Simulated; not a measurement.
# Ge4Tl4, r2SCAN: a self-consistent calculation at fixed positions

Program: an electronic-structure code (development build), plane waves with its own PAW datasets. The cell is a known structure type with other elements put in, then strained and with its atoms displaced. It was generated, and needn't be a real material.

## Input

Lengths are in Å, energies in eV and positions fractional. Keys for the starting density, mixing and convergence are left out.

```yaml
crystal:
  lattice:
    - [5.665112, -0.031214, 0.285034]
    - [-0.031214, 5.688752, 0.052079]
    - [0.285034, 0.052079, 5.660785]
  atoms:
    - { symbol: Ge, position: [0.837343, 0.829605, 0.815198] }
    - { symbol: Ge, position: [0.669619, 0.120443, 0.365545] }
    - { symbol: Ge, position: [0.370647, 0.639821, 0.1236] }
    - { symbol: Ge, position: [0.152103, 0.353205, 0.63828] }
    - { symbol: Tl, position: [0.160909, 0.09568, 0.172608] }
    - { symbol: Tl, position: [0.357398, 0.86644, 0.686973] }
    - { symbol: Tl, position: [0.656363, 0.352267, 0.792485] }
    - { symbol: Tl, position: [0.889552, 0.649227, 0.359936] }
kpoints:
  mp_grid: { grid: [3, 3, 3], shift: [0.5, 0.0, 0.0] }
magnetization:
  spin_polarized: false
scf:
  occupations: { method: fermi_dirac }
  lower_state_search: "off"
hamiltonian:
  pseudopotentials: { kind: paw }
  xc: r2scan
basis:
  ecutwfc: 500
```

## Result

- Free energy: -63041.3239 eV per cell, -7880.1655 eV per atom (its zero depends on the PAW datasets)
- Energy extrapolated to zero smearing: -63041.2570 eV per cell
- Valence electrons: 108
- k-points at the start of the run: 14
- Spin: not polarised

Electrons near each atom are the smooth valence density's integral over a sphere (radii in Å: Ge 1.40, Tl 1.40). The spheres may overlap, only waves up to 11 Å⁻¹ are summed, and the values aren't ionic charges.

| Atom | Electrons |
|---|---|
| Ge 1 | 12.73 |
| Ge 2 | 12.72 |
| Ge 3 | 12.69 |
| Ge 4 | 12.65 |
| Tl 5 | 11.33 |
| Tl 6 | 11.40 |
| Tl 7 | 11.39 |
| Tl 8 | 11.36 |

Long-wave Fourier components of the smooth valence density, as its integral over the cell times exp(-iG·r), in electrons:

| h k l | d, Å | Re | Im |
|---|---|---|---|
| 0 1 0 | 5.688 | 2.76 | 3.97 |
| 1 0 0 | 5.643 | 0.37 | 0.64 |
| 0 0 1 | 5.638 | -5.52 | 5.32 |
| 1 0 1 | 4.206 | -8.37 | -5.20 |
| 0 1 1 | 4.043 | -0.93 | 5.99 |
| 1 -1 0 | 4.031 | -0.62 | 3.11 |
| 1 1 0 | 3.981 | -1.44 | 4.03 |
| 0 1 -1 | 3.966 | -0.84 | 12.7 |
| 1 0 -1 | 3.802 | -1.85 | -5.47 |
| 1 1 1 | 3.390 | 17.0 | -12.6 |
| 1 -1 1 | 3.373 | 14.3 | 4.04 |
| 1 -1 -1 | 3.192 | 11.3 | -3.54 |
| 1 1 -1 | 3.130 | 15.1 | 1.56 |
| 0 2 0 | 2.844 | -10.8 | -1.22 |

This state isn't known to be the ground state.
